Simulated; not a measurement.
# Te2Co4S4, revPBE: a self-consistent calculation at fixed positions

Program: an electronic-structure code (development build), plane waves with its own PAW datasets. The cell is a known structure type with other elements put in, at an estimated volume. It was generated, and needn't be a real material.

## Input

Lengths are in Å, energies in eV and positions fractional. Keys for the starting density, mixing and convergence are left out.

```yaml
crystal:
  lattice:
    - [0.0, 6.82869907, 0.0]
    - [6.82869907, 0.0, 0.0]
    - [3.41434953, 3.41434953, -5.04087991]
  atoms:
    - { symbol: Te, position: [0.021, 0.021, 0.958] }
    - { symbol: Te, position: [0.771, 0.271, 0.458] }
    - { symbol: Co, position: [0.61, 0.41, 0.18] }
    - { symbol: Co, position: [0.16, 0.46, 0.68] }
    - { symbol: Co, position: [0.21, 0.41, 0.18] }
    - { symbol: Co, position: [0.16, 0.86, 0.68] }
    - { symbol: S, position: [0.95, 0.67, 0.66] }
    - { symbol: S, position: [0.42, 0.64, 0.16] }
    - { symbol: S, position: [0.39, 0.67, 0.66] }
    - { symbol: S, position: [0.42, 0.2, 0.16] }
kpoints:
  mp_grid: { grid: [3, 3, 4], shift: [0.5, 0.5, 0.0] }
magnetization:
  spin_polarized: false
scf:
  occupations: { method: fermi_dirac }
  lower_state_search: "off"
hamiltonian:
  pseudopotentials: { kind: paw }
  xc: revpbe
basis:
  ecutwfc: 420
```

## Result

- Free energy: -38107.6403 eV per cell, -3810.7640 eV per atom (its zero depends on the PAW datasets)
- Energy extrapolated to zero smearing: -38107.4292 eV per cell
- Valence electrons: 124
- k-points at the start of the run: 14
- Spin: not polarised

Electrons near each atom are the smooth valence density's integral over a sphere (radii in Å: Te 1.40, Co 1.39, S 1.32). The spheres may overlap, only waves up to 11 Å⁻¹ are summed, and the values aren't ionic charges.

| Atom | Electrons |
|---|---|
| Te 1 | 14.07 |
| Te 2 | 14.07 |
| Co 3 | 17.09 |
| Co 4 | 17.09 |
| Co 5 | 17.09 |
| Co 6 | 17.09 |
| S 7 | 5.57 |
| S 8 | 5.57 |
| S 9 | 5.57 |
| S 10 | 5.57 |

Long-wave Fourier components of the smooth valence density, as its integral over the cell times exp(-iG·r), in electrons:

| h k l | d, Å | Re | Im |
|---|---|---|---|
| 0 1 1 | 5.654 | -25.7 | 16.1 |
| 1 0 1 | 5.654 | 16.1 | 25.7 |
| 0 1 0 | 5.654 | -25.7 | -16.1 |
| 1 0 0 | 5.654 | 16.1 | -25.7 |
| 1 1 2 | 3.487 | 28.7 | -11.6 |
| 1 1 0 | 3.487 | 28.7 | 11.6 |
| 1 -1 1 | 3.487 | 28.7 | -11.6 |
| 1 -1 -1 | 3.487 | 28.7 | 11.6 |
| 0 2 1 | 3.414 | 26.3 | 0.00 |
| 2 0 1 | 3.414 | 26.3 | 0.00 |
| 0 1 2 | 3.015 | 28.4 | 20.3 |
| 1 0 2 | 3.015 | -20.3 | 28.4 |
| 0 1 -1 | 3.015 | 28.4 | -20.3 |
| 1 0 -1 | 3.015 | -20.3 | -28.4 |

This state isn't known to be the ground state.
